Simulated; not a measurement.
# BeF2, B3LYP5: a self-consistent calculation at fixed positions

Program: an electronic-structure code (development build), plane waves with its own PAW datasets. The system is an isolated atom, molecule or cluster in a periodic box.

## Input

Lengths are in Å, energies in eV and positions fractional. Keys for the starting density, mixing and convergence are left out.

```yaml
crystal:
  lattice:
    - [11.047183, 0.0, 0.0]
    - [0.0, 11.047183, 0.0]
    - [0.0, 0.0, 11.047183]
  atoms:
    - { symbol: Be, position: [0.5, 0.5, 0.5] }
    - { symbol: F, position: [0.610855465, 0.5, 0.57690382] }
    - { symbol: F, position: [0.389144535, 0.5, 0.57690382] }
kpoints:
  mp_grid: { grid: [1, 1, 1], shift: [0, 0, 0] }
magnetization:
  spin_polarized: false
scf:
  occupations: { method: fermi_dirac }
hamiltonian:
  pseudopotentials: { kind: paw }
  xc: b3lyp5
basis:
  ecutwfc: 420
```

## Result

- Free energy: -1714.1430 eV per cell, -571.3810 eV per atom (its zero depends on the PAW datasets)
- Valence electrons: 16
- k-points at the start of the run: 1
- Spin: not polarised

Electrons near each atom are the smooth valence density's integral over a sphere (radii in Å: Be 1.31, F 0.96). The spheres may overlap, only waves up to 11 Å⁻¹ are summed, and the values aren't ionic charges.

| Atom | Electrons |
|---|---|
| Be 1 | 3.92 |
| F 2 | 6.73 |
| F 3 | 6.73 |

Long-wave Fourier components of the smooth valence density, as its integral over the cell times exp(-iG·r), in electrons:

| h k l | d, Å | Re | Im |
|---|---|---|---|
| 0 0 1 | 11.047 | -13.9 | 6.86 |
| 0 1 0 | 11.047 | -15.6 | 0.00 |
| 1 0 0 | 11.047 | -12.1 | 0.00 |
| 0 1 1 | 7.811 | 13.6 | -6.69 |
| 0 1 -1 | 7.811 | 13.6 | 6.69 |
| 1 0 1 | 7.811 | 10.6 | -5.17 |
| 1 0 -1 | 7.811 | 10.6 | 5.17 |
| 1 1 0 | 7.811 | 11.8 | 0.00 |
| 1 -1 0 | 7.811 | 11.8 | 0.00 |
| 1 1 1 | 6.378 | -10.3 | 5.05 |
| 1 1 -1 | 6.378 | -10.3 | -5.05 |
| 1 -1 1 | 6.378 | -10.3 | 5.05 |
| 1 -1 -1 | 6.378 | -10.3 | -5.05 |
| 0 0 2 | 5.524 | 8.61 | -11.4 |

This state isn't known to be the ground state.
